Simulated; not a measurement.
# Rb2Li2Cr2O8N, PBE: a self-consistent calculation at fixed positions

Program: an electronic-structure code (development build), plane waves with its own PAW datasets. The cell is a crystal's, with a point defect. It was generated, and needn't be a real material.

## Input

Lengths are in Å, energies in eV and positions fractional. Keys for the starting density, mixing and convergence are left out.

```yaml
crystal:
  lattice:
    - [5.64314, 0.015729, -0.023216]
    - [-2.807948, 4.800095, 0.043057]
    - [-0.038959, 0.060942, 9.425085]
  atoms:
    - { symbol: Rb, position: [0.999307, 0.000816, 0.999991] }
    - { symbol: Rb, position: [0.000946, 0.001089, 0.496375] }
    - { symbol: Li, position: [0.337463, 0.661112, 0.178268] }
    - { symbol: Li, position: [0.668214, 0.329762, 0.679383] }
    - { symbol: Cr, position: [0.339744, 0.67462, 0.792727] }
    - { symbol: Cr, position: [0.666402, 0.332182, 0.289516] }
    - { symbol: O, position: [0.346489, 0.675524, 0.965154] }
    - { symbol: O, position: [0.670173, 0.334873, 0.471157] }
    - { symbol: O, position: [0.398955, 0.361073, 0.235595] }
    - { symbol: O, position: [0.645412, 0.030558, 0.229887] }
    - { symbol: O, position: [0.963, 0.595037, 0.237087] }
    - { symbol: O, position: [0.364805, 0.397551, 0.7333] }
    - { symbol: O, position: [0.03605, 0.640132, 0.734512] }
    - { symbol: O, position: [0.600938, 0.955866, 0.73104] }
    - { symbol: "N", position: [0.768299, 0.365623, 0.928602] }
kpoints:
  mp_grid: { grid: [4, 4, 2], shift: [0.5, 0.0, 0.5] }
magnetization:
  spin_polarized: false
scf:
  occupations: { method: fermi_dirac }
  lower_state_search: "off"
hamiltonian:
  pseudopotentials: { kind: paw }
  xc: pbe
basis:
  ecutwfc: 420
```

## Result

- Free energy: -18624.7244 eV per cell, -1241.6483 eV per atom (its zero depends on the PAW datasets)
- Energy extrapolated to zero smearing: -18624.5580 eV per cell
- Valence electrons: 105
- k-points at the start of the run: 16
- Spin: not polarised

Electrons near each atom are the smooth valence density's integral over a sphere (radii in Å: Rb 1.40, Li 1.40, Cr 1.40, O 0.95, N 1.02). The spheres may overlap, only waves up to 11 Å⁻¹ are summed, and the values aren't ionic charges.

| Atom | Electrons |
|---|---|
| Rb 1 | 7.45 |
| Rb 2 | 7.44 |
| Li 3 | 3.35 |
| Li 4 | 3.43 |
| Cr 5 | 16.53 |
| Cr 6 | 16.21 |
| O 7 | 5.69 |
| O 8 | 5.63 |
| O 9 | 5.67 |
| O 10 | 5.62 |
| O 11 | 5.67 |
| O 12 | 5.61 |
| O 13 | 5.59 |
| O 14 | 5.70 |
| N 15 | 4.13 |

Long-wave Fourier components of the smooth valence density, as its integral over the cell times exp(-iG·r), in electrons:

| h k l | d, Å | Re | Im |
|---|---|---|---|
| 0 0 1 | 9.424 | 4.47 | 2.04 |
| 1 0 0 | 4.879 | -11.8 | 5.14 |
| 1 -1 0 | 4.855 | -14.7 | -1.82 |
| 0 1 0 | 4.808 | -13.8 | -2.76 |
| 0 0 2 | 4.712 | -29.2 | 8.83 |
| 1 -1 -1 | 4.340 | 16.5 | 14.8 |
| 1 0 -1 | 4.334 | -19.3 | -10.4 |
| 1 0 1 | 4.332 | 18.9 | -11.7 |
| 0 1 1 | 4.305 | -22.1 | 11.7 |
| 1 -1 1 | 4.292 | -22.2 | 11.6 |
| 0 1 -1 | 4.260 | 18.1 | 13.2 |
| 1 -1 -2 | 3.405 | 15.7 | 4.88 |
| 1 0 -2 | 3.390 | 21.8 | 5.70 |
| 1 0 2 | 3.388 | 17.6 | -1.51 |

This state isn't known to be the ground state.
